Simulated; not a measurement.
# I6Tl2Pb2, PBE0: a self-consistent calculation at fixed positions

Program: an electronic-structure code (development build), plane waves with its own PAW datasets. The cell is strained, with displaced atoms. It was generated, and needn't be a real material.

## Input

Lengths are in Å, energies in eV and positions fractional. Keys for the starting density, mixing and convergence are left out.

```yaml
crystal:
  lattice:
    - [4.592111, -0.028375, -0.017836]
    - [2.341715, -7.191098, -0.04618]
    - [0.045726, -0.059364, -11.400711]
  atoms:
    - { symbol: I, position: [0.913823, 0.142275, 0.746842] }
    - { symbol: I, position: [0.07395, 0.84879, 0.24454] }
    - { symbol: Tl, position: [0.256326, 0.500617, 0.750394] }
    - { symbol: Tl, position: [0.759442, 0.494431, 0.253308] }
    - { symbol: I, position: [0.65298, 0.708215, 0.949734] }
    - { symbol: I, position: [0.358415, 0.286422, 0.445039] }
    - { symbol: I, position: [0.360971, 0.280763, 0.061123] }
    - { symbol: I, position: [0.644842, 0.706788, 0.556071] }
    - { symbol: Pb, position: [0.993992, 0.993974, 0.002161] }
    - { symbol: Pb, position: [0.994973, 0.003653, 0.499771] }
kpoints:
  mp_grid: { grid: [3, 2, 1], shift: [0, 0, 0] }
magnetization:
  spin_polarized: false
scf:
  occupations: { method: fermi_dirac }
hamiltonian:
  pseudopotentials: { kind: paw }
  xc: pbe0
basis:
  ecutwfc: 420
```

## Result

The hybrid ran on the mesh above. Its free energy and density were then corrected to a 4×3×2 mesh, by adding the change that a PBE run showed between the two meshes.

- Free energy: -91809.8365 eV per cell, -9180.9837 eV per atom (its zero depends on the PAW datasets)
- Valence electrons: 156
- k-points at the start of the run: 4
- Spin: not polarised

Electrons near each atom are the smooth valence density's integral over a sphere (radii in Å: I 1.40, Tl 1.40, Pb 1.40). The spheres may overlap, only waves up to 11 Å⁻¹ are summed, and the values aren't ionic charges.

| Atom | Electrons |
|---|---|
| I 1 | 15.14 |
| I 2 | 15.15 |
| Tl 3 | 11.13 |
| Tl 4 | 11.13 |
| I 5 | 15.12 |
| I 6 | 15.13 |
| I 7 | 15.12 |
| I 8 | 15.12 |
| Pb 9 | 11.88 |
| Pb 10 | 11.86 |

Long-wave Fourier components of the smooth valence density, as the integral over the cell of the density times exp(-iG·r), in electrons:

| h k l | d, Å | Re | Im |
|---|---|---|---|
| 0 0 1 | 11.400 | -0.01 | -1.13 |
| 0 1 0 | 7.176 | 5.65 | -0.04 |
| 0 1 1 | 6.102 | 4.36 | 1.76 |
| 0 1 -1 | 6.045 | -2.55 | 1.51 |
| 0 0 2 | 5.700 | 16.8 | -3.03 |
| 0 1 2 | 4.486 | 13.7 | -0.64 |
| 0 1 -2 | 4.441 | 13.1 | 2.16 |
| 1 1 0 | 4.389 | 11.3 | 2.38 |
| 1 0 0 | 4.358 | 10.7 | 2.42 |
| 1 1 1 | 4.111 | 5.32 | 2.81 |
| 1 1 -1 | 4.082 | -6.52 | -0.43 |
| 1 0 1 | 4.076 | -7.34 | -0.41 |
| 1 0 -1 | 4.065 | 8.38 | 0.92 |
| 0 0 3 | 3.800 | -0.18 | -1.56 |

This state isn't known to be the ground state.
